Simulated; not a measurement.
# Pa, r2SCANh: a self-consistent calculation at fixed positions

Program: an electronic-structure code (development build), plane waves with its own PAW datasets. The cell is a known structure type with other elements put in, at an estimated volume. It was generated, and needn't be a real material.

## Input

Lengths are in Å, energies in eV and positions fractional. Keys for the starting density, mixing and convergence are left out.

```yaml
crystal:
  lattice:
    - [0.0, 2.336587, 2.336587]
    - [2.336587, 0.0, 2.336587]
    - [2.336587, 2.336587, 0.0]
  atoms:
    - { symbol: Pa, position: [0.0, 0.0, 0.0] }
kpoints:
  mp_grid: { grid: [4, 4, 4], shift: [0, 0, 0] }
magnetization:
  spin_polarized: false
scf:
  occupations: { method: fermi_dirac, width: 0.0127 }
hamiltonian:
  pseudopotentials: { kind: paw }
  xc: r2scanh
basis:
  ecutwfc: 500
```

## Result

The hybrid ran on the mesh above. Its free energy and density were then corrected to a 7×7×7 mesh, by adding the change that an r2SCAN run showed between the two meshes.

- Free energy: -13655.4701 eV per cell, -13655.4701 eV per atom (its zero depends on the PAW datasets)
- Valence electrons: 13
- k-points at the start of the run: 8
- Spin: not polarised

Electrons near each atom are the smooth valence density's integral over a sphere (radii in Å: Pa 1.40). The spheres may overlap, only waves up to 11 Å⁻¹ are summed, and the values aren't ionic charges.

| Atom | Electrons |
|---|---|
| Pa 1 | 9.89 |

Long-wave Fourier components of the smooth valence density, as its integral over the cell times exp(-iG·r), in electrons:

| h k l | d, Å | Re | Im |
|---|---|---|---|
| 0 0 1 | 2.698 | 3.67 | 0.00 |
| 0 1 0 | 2.698 | 3.67 | 0.00 |
| 1 0 0 | 2.698 | 3.67 | 0.00 |
| 1 1 1 | 2.698 | 3.67 | 0.00 |
| 0 1 1 | 2.337 | 2.55 | 0.00 |
| 1 0 1 | 2.337 | 2.55 | 0.00 |
| 1 1 0 | 2.337 | 2.55 | 0.00 |
| 0 1 -1 | 1.652 | 0.65 | 0.00 |
| 1 0 -1 | 1.652 | 0.65 | 0.00 |
| 1 1 2 | 1.652 | 0.65 | 0.00 |
| 1 -1 0 | 1.652 | 0.65 | 0.00 |
| 1 2 1 | 1.652 | 0.65 | 0.00 |
| 2 1 1 | 1.652 | 0.65 | 0.00 |
| 0 0 2 | 1.349 | -0.12 | 0.00 |

A later search on this cell and these settings reached a lower state, so the state above isn't the ground state.
